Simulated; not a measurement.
# Si2S2Zr2, a composed functional: a self-consistent calculation at fixed positions

Program: an electronic-structure code (development build), plane waves with its own PAW datasets. The cell matches entry 1538429 of the Crystallography Open Database, at 1.001 times its volume per atom.

## Input

Lengths are in Å, energies in eV and positions fractional. Keys for the starting density, mixing and convergence are left out.

```yaml
crystal:
  lattice:
    - [3.55153, 0.0, 0.0]
    - [0.0, 3.55153, 0.0]
    - [0.0, 0.0, 8.073478]
  atoms:
    - { symbol: Si, position: [0.0, 0.0, 0.0] }
    - { symbol: Si, position: [0.5, 0.5, 0.0] }
    - { symbol: S, position: [0.0, 0.5, 0.622] }
    - { symbol: S, position: [0.5, 0.0, 0.378] }
    - { symbol: Zr, position: [0.0, 0.5, 0.271] }
    - { symbol: Zr, position: [0.5, 0.0, 0.729] }
kpoints:
  mp_grid: { grid: [5, 5, 3], shift: [0.0, 0.0, 0.0] }
magnetization:
  spin_polarized: false
scf:
  occupations: { method: fermi_dirac, width: 0.0208 }
  lower_state_search: "off"
hamiltonian:
  pseudopotentials: { kind: paw }
  xc: { exchange: r2scan, correlation: pbesol }
basis:
  ecutwfc: 500
```

## Result

- Free energy: -11512.1826 eV per cell, -1918.6971 eV per atom (its zero depends on the PAW datasets)
- Energy extrapolated to zero smearing: -11512.1805 eV per cell
- Valence electrons: 44
- k-points at the start of the run: 12
- Spin: not polarised

Electrons near each atom are the smooth valence density's integral over a sphere (radii in Å: Si 1.40, S 1.32, Zr 1.40). The spheres may overlap, only waves up to 11 Å⁻¹ are summed, and the values aren't ionic charges.

| Atom | Electrons |
|---|---|
| Si 1 | 3.66 |
| Si 2 | 3.66 |
| S 3 | 5.56 |
| S 4 | 5.56 |
| Zr 5 | 10.04 |
| Zr 6 | 10.04 |

Long-wave Fourier components of the smooth valence density, as its integral over the cell times exp(-iG·r), in electrons:

| h k l | d, Å | Re | Im |
|---|---|---|---|
| 0 0 1 | 8.073 | -3.74 | 0.00 |
| 0 0 2 | 4.037 | -10.8 | 0.00 |
| 0 1 1 | 3.251 | 0.00 | 8.58 |
| 0 1 -1 | 3.251 | 0.00 | -8.58 |
| 1 0 1 | 3.251 | 0.00 | -8.58 |
| 1 0 -1 | 3.251 | 0.00 | 8.58 |
| 0 0 3 | 2.691 | 8.05 | 0.00 |
| 0 1 2 | 2.666 | 0.00 | 1.74 |
| 0 1 -2 | 2.666 | 0.00 | -1.74 |
| 1 0 2 | 2.666 | 0.00 | -1.74 |
| 1 0 -2 | 2.666 | 0.00 | 1.74 |
| 1 1 0 | 2.511 | -11.8 | 0.00 |
| 1 -1 0 | 2.511 | -11.8 | 0.00 |
| 1 1 1 | 2.398 | 4.38 | 0.00 |

This state isn't known to be the ground state.
